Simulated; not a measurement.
# AuCrS2, ωPBEh: a self-consistent calculation at fixed positions

Program: an electronic-structure code (development build), plane waves with its own PAW datasets. The cell is strained, with displaced atoms. It was generated, and needn't be a real material.

## Input

Lengths are in Å, energies in eV and positions fractional. Keys for the starting density, mixing and convergence are left out.

```yaml
crystal:
  lattice:
    - [1.692092, 2.92496, 0.002851]
    - [-1.690544, 2.924066, 0.002147]
    - [-1.689613, 0.980316, 6.945683]
  atoms:
    - { symbol: Au, position: [0.75013, 0.335309, 0.50836] }
    - { symbol: Cr, position: [0.339798, 0.349399, 0.991994], spin: 3.0 }
    - { symbol: S, position: [0.948481, 0.134274, 0.80945] }
    - { symbol: S, position: [0.729997, 0.55757, 0.199748] }
kpoints:
  mp_grid: { grid: [6, 6, 3], shift: [0, 0, 0] }
magnetization:
  spin_polarized: true
scf:
  occupations: { method: fermi_dirac }
hamiltonian:
  pseudopotentials: { kind: paw }
  xc: wpbeh
basis:
  ecutwfc: 420
```

## Result

- Free energy: -18326.7793 eV per cell, -4581.6948 eV per atom (its zero depends on the PAW datasets)
- Energy extrapolated to zero smearing: -18326.7792 eV per cell
- Valence electrons: 45
- k-points at the start of the run: 56
- Spin: collinear
- Total spin moment of the cell: about 3.0 μB

Electrons near each atom are the smooth valence density's integral over a sphere (radii in Å: Au 1.40, Cr 1.40, S 1.32). The spheres may overlap, only waves up to 11 Å⁻¹ are summed, and the values aren't ionic charges. The spin moments are the program's own, from other spheres that don't overlap.

| Atom | Electrons | Spin moment, μB |
|---|---|---|
| Au 1 | 18.22 | -0.01 |
| Cr 2 | 13.55 | 2.72 |
| S 3 | 5.90 | -0.05 |
| S 4 | 5.72 | -0.04 |

Long-wave Fourier components of the smooth valence density, as its integral over the cell times exp(-iG·r), in electrons:

| h k l | d, Å | Re | Im |
|---|---|---|---|
| 0 0 1 | 6.945 | -0.95 | 1.42 |
| 0 0 2 | 3.473 | 18.2 | -0.09 |
| 1 0 0 | 2.901 | -2.82 | 6.86 |
| 0 1 1 | 2.899 | 3.77 | 5.07 |
| 1 1 0 | 2.895 | 7.90 | -0.96 |
| 1 0 -1 | 2.819 | -5.39 | -19.7 |
| 0 1 0 | 2.818 | -11.5 | -17.6 |
| 1 1 1 | 2.817 | -13.4 | 15.6 |
| 1 0 1 | 2.554 | -2.84 | -14.4 |
| 0 1 2 | 2.553 | -8.23 | -12.7 |
| 1 1 -1 | 2.548 | -10.1 | 9.60 |
| 1 1 2 | 2.396 | 2.63 | 4.41 |
| 0 1 -1 | 2.395 | -2.36 | -0.62 |
| 1 0 -2 | 2.395 | -7.36 | 0.19 |

This state isn't known to be the ground state. A hybrid can settle in a wrong state on a partly filled d or f shell, so these values are doubtful.
